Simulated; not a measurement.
# F2Ba2O2Pd, a composed functional: a self-consistent calculation at fixed positions

Program: an electronic-structure code (development build), plane waves with its own PAW datasets. The cell is strained, with displaced atoms. It was generated, and needn't be a real material.

## Input

Lengths are in Å, energies in eV and positions fractional. Keys for the starting density, mixing and convergence are left out.

```yaml
crystal:
  lattice:
    - [-0.019392, 4.182787, 0.023804]
    - [4.171228, -0.019392, -0.007669]
    - [2.088929, 2.041315, -7.150927]
  atoms:
    - { symbol: F, position: [0.759036, 0.245778, 0.509205] }
    - { symbol: F, position: [0.292414, 0.765609, 0.502969] }
    - { symbol: Ba, position: [0.354521, 0.357564, 0.298661] }
    - { symbol: Ba, position: [0.680919, 0.662396, 0.717659] }
    - { symbol: O, position: [0.510621, 0.96379, 0.005337] }
    - { symbol: O, position: [0.008975, 0.52571, 0.993554] }
    - { symbol: Pd, position: [0.978388, 0.993099, 0.013337] }
kpoints:
  mp_grid: { grid: [5, 5, 3], shift: [0.5, 0.5, 0.5] }
magnetization:
  spin_polarized: false
scf:
  occupations: { method: fermi_dirac }
  lower_state_search: "off"
hamiltonian:
  pseudopotentials: { kind: paw }
  xc: { exchange: r2scan, correlation: pbe }
basis:
  ecutwfc: 500
```

## Result

- Free energy: -21677.6760 eV per cell, -3096.8109 eV per atom (its zero depends on the PAW datasets)
- Energy extrapolated to zero smearing: -21677.6594 eV per cell
- Valence electrons: 64
- k-points at the start of the run: 38
- Spin: not polarised

Electrons near each atom are the smooth valence density's integral over a sphere (radii in Å: F 0.96, Ba 1.40, O 0.95, Pd 1.40). The spheres may overlap, only waves up to 11 Å⁻¹ are summed, and the values aren't ionic charges.

| Atom | Electrons |
|---|---|
| F 1 | 6.78 |
| F 2 | 6.78 |
| Ba 3 | 7.39 |
| Ba 4 | 7.40 |
| O 5 | 5.64 |
| O 6 | 5.64 |
| Pd 7 | 17.37 |

Long-wave Fourier components of the smooth valence density, as the integral over the cell of the density times exp(-iG·r), in electrons:

| h k l | d, Å | Re | Im |
|---|---|---|---|
| 0 0 1 | 7.159 | 10.6 | -0.61 |
| 1 0 0 | 4.027 | 6.93 | 2.77 |
| 0 1 1 | 4.008 | 6.42 | 1.86 |
| 1 0 1 | 4.003 | 7.60 | 2.12 |
| 0 1 0 | 4.001 | 8.44 | 3.01 |
| 0 0 2 | 3.579 | 26.9 | -2.21 |
| 1 0 -1 | 3.163 | 20.4 | 1.71 |
| 0 1 2 | 3.146 | 18.8 | -1.53 |
| 0 1 -1 | 3.135 | 17.8 | 3.59 |
| 1 0 2 | 3.128 | 17.5 | -0.87 |
| 1 -1 0 | 2.967 | -1.58 | 2.99 |
| 1 1 1 | 2.940 | -1.68 | 2.41 |
| 1 -1 -1 | 2.751 | 11.0 | 1.84 |
| 1 -1 1 | 2.731 | 11.9 | -0.77 |

This state isn't known to be the ground state.
